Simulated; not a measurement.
# O6Na4K2B2, r2SCAN: a self-consistent calculation at fixed positions

Program: an electronic-structure code (development build), plane waves with its own PAW datasets. The cell is strained, with displaced atoms. It was generated, and needn't be a real material.

## Input

Lengths are in Å, energies in eV and positions fractional. Keys for the starting density, mixing and convergence are left out.

```yaml
crystal:
  lattice:
    - [6.148922, -0.067146, -0.020434]
    - [-0.062287, 5.715228, 0.044934]
    - [-0.018841, 0.044662, 5.756265]
  atoms:
    - { symbol: O, position: [0.250698, 0.748847, 0.039182] }
    - { symbol: O, position: [0.74897, 0.249388, 0.96098] }
    - { symbol: Na, position: [0.475961, 0.749832, 0.366231] }
    - { symbol: Na, position: [0.023928, 0.755148, 0.371142] }
    - { symbol: Na, position: [0.975832, 0.254427, 0.629473] }
    - { symbol: Na, position: [0.519658, 0.251599, 0.63336] }
    - { symbol: O, position: [0.252194, 0.962219, 0.654832] }
    - { symbol: O, position: [0.251562, 0.539013, 0.655823] }
    - { symbol: O, position: [0.752527, 0.03147, 0.346625] }
    - { symbol: O, position: [0.746704, 0.466207, 0.347454] }
    - { symbol: K, position: [0.746023, 0.749487, 0.918608] }
    - { symbol: K, position: [0.25223, 0.257506, 0.076641] }
    - { symbol: B, position: [0.250887, 0.753367, 0.797313] }
    - { symbol: B, position: [0.751792, 0.249794, 0.205443] }
kpoints:
  mp_grid: { grid: [3, 3, 3], shift: [0.0, 0.0, 0.5] }
magnetization:
  spin_polarized: false
scf:
  occupations: { method: fermi_dirac }
  lower_state_search: "off"
hamiltonian:
  pseudopotentials: { kind: paw }
  xc: r2scan
basis:
  ecutwfc: 500
```

## Result

- Free energy: -12777.8040 eV per cell, -912.7003 eV per atom (its zero depends on the PAW datasets)
- Energy extrapolated to zero smearing: -12777.8040 eV per cell
- Valence electrons: 96
- k-points at the start of the run: 14
- Spin: not polarised

Electrons near each atom are the smooth valence density's integral over a sphere (radii in Å: O 0.95, Na 1.40, K 1.40, B 1.15). The spheres may overlap, only waves up to 11 Å⁻¹ are summed, and the values aren't ionic charges.

| Atom | Electrons |
|---|---|
| O 1 | 5.83 |
| O 2 | 5.82 |
| Na 3 | 8.42 |
| Na 4 | 8.41 |
| Na 5 | 8.40 |
| Na 6 | 8.41 |
| O 7 | 5.81 |
| O 8 | 5.78 |
| O 9 | 5.78 |
| O 10 | 5.77 |
| K 11 | 7.83 |
| K 12 | 7.83 |
| B 13 | 4.68 |
| B 14 | 4.44 |

Long-wave Fourier components of the smooth valence density, as its integral over the cell times exp(-iG·r), in electrons:

| h k l | d, Å | Re | Im |
|---|---|---|---|
| 1 0 0 | 6.148 | -0.54 | -0.21 |
| 0 0 1 | 5.756 | -9.50 | 0.29 |
| 0 1 0 | 5.714 | -0.38 | 0.42 |
| 1 -1 0 | 4.231 | -10.3 | 0.33 |
| 1 0 -1 | 4.215 | -9.84 | 0.02 |
| 1 0 1 | 4.188 | 8.89 | -0.27 |
| 1 1 0 | 4.141 | 10.8 | 0.16 |
| 0 1 1 | 4.087 | 11.2 | -0.49 |
| 0 1 -1 | 4.024 | -11.8 | 0.00 |
| 1 -1 -1 | 3.435 | 4.22 | 0.87 |
| 1 -1 1 | 3.384 | 4.88 | 0.00 |
| 1 1 1 | 3.372 | -4.83 | -0.15 |
| 1 1 -1 | 3.350 | -4.84 | 0.67 |
| 2 0 0 | 3.074 | -15.0 | 0.46 |

This state isn't known to be the ground state.
